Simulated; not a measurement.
# Eu2Rh2Pb8Ge4, PBE: a self-consistent calculation at fixed positions

Program: an electronic-structure code (development build), plane waves with its own PAW datasets. The cell is a slab in vacuum. It was generated, and needn't be a real material.

## Input

Lengths are in Å, energies in eV and positions fractional. Keys for the starting density, mixing and convergence are left out.

```yaml
crystal:
  lattice:
    - [4.851683, 0.0, 0.0]
    - [0.060162, -9.535799, 0.0]
    - [0.0, 0.0, 20.576962]
  atoms:
    - { symbol: Eu, position: [0.978659, 0.504913, 0.050758] }
    - { symbol: Eu, position: [0.95336, 0.483655, 0.283822] }
    - { symbol: Rh, position: [0.003938, 0.98117, 0.050655] }
    - { symbol: Rh, position: [0.020232, 0.960774, 0.31564] }
    - { symbol: Pb, position: [0.986771, 0.180293, 0.17718] }
    - { symbol: Pb, position: [0.976443, 0.181693, 0.423716] }
    - { symbol: Pb, position: [0.527754, 0.144528, 0.039349] }
    - { symbol: Pb, position: [0.569958, 0.142661, 0.299371] }
    - { symbol: Pb, position: [0.965148, 0.890107, 0.17648] }
    - { symbol: Pb, position: [0.007642, 0.827482, 0.415494] }
    - { symbol: Pb, position: [0.517039, 0.867503, 0.056989] }
    - { symbol: Pb, position: [0.448077, 0.845371, 0.31237] }
    - { symbol: Ge, position: [0.456996, 0.379681, 0.18813] }
    - { symbol: Ge, position: [0.551047, 0.365263, 0.406079] }
    - { symbol: Ge, position: [0.483793, 0.605675, 0.193443] }
    - { symbol: Ge, position: [0.510473, 0.65414, 0.436889] }
kpoints:
  mp_grid: { grid: [4, 2, 1], shift: [0.5, 0.5, 0.0] }
magnetization:
  spin_polarized: false
scf:
  occupations: { method: fermi_dirac }
  lower_state_search: "off"
hamiltonian:
  pseudopotentials: { kind: paw }
  xc: pbe
basis:
  ecutwfc: 420
```

## Result

- Free energy: -142749.5512 eV per cell, -8921.8470 eV per atom (its zero depends on the PAW datasets)
- Energy extrapolated to zero smearing: -142748.4800 eV per cell
- Valence electrons: 236
- k-points at the start of the run: 4
- Spin: not polarised

Electrons near each atom are the smooth valence density's integral over a sphere (radii in Å: Eu 1.40, Rh 1.40, Pb 1.40, Ge 1.40). The spheres may overlap, only waves up to 11 Å⁻¹ are summed, and the values aren't ionic charges.

| Atom | Electrons |
|---|---|
| Eu 1 | 14.62 |
| Eu 2 | 14.65 |
| Rh 3 | 16.21 |
| Rh 4 | 16.57 |
| Pb 5 | 12.04 |
| Pb 6 | 11.96 |
| Pb 7 | 12.07 |
| Pb 8 | 12.07 |
| Pb 9 | 12.05 |
| Pb 10 | 12.15 |
| Pb 11 | 12.17 |
| Pb 12 | 12.24 |
| Ge 13 | 12.99 |
| Ge 14 | 12.66 |
| Ge 15 | 12.95 |
| Ge 16 | 12.56 |

Long-wave Fourier components of the smooth valence density, as its integral over the cell times exp(-iG·r), in electrons:

| h k l | d, Å | Re | Im |
|---|---|---|---|
| 0 0 1 | 20.577 | 12.2 | -153 |
| 0 0 2 | 10.289 | -5.46 | 6.46 |
| 0 1 0 | 9.536 | 23.0 | 0.93 |
| 0 1 1 | 8.652 | 11.1 | -15.3 |
| 0 1 -1 | 8.652 | 13.0 | 6.90 |
| 0 1 2 | 6.994 | 4.98 | 7.32 |
| 0 1 -2 | 6.994 | 12.0 | 1.86 |
| 0 0 3 | 6.859 | 26.0 | -47.6 |
| 0 1 3 | 5.568 | 35.7 | -10.1 |
| 0 1 -3 | 5.568 | 25.2 | 15.7 |
| 0 0 4 | 5.144 | 4.85 | -7.25 |
| 1 0 0 | 4.852 | 8.46 | 11.9 |
| 0 2 0 | 4.768 | 22.0 | 15.8 |
| 1 0 1 | 4.722 | 12.7 | -6.09 |

This state isn't known to be the ground state.
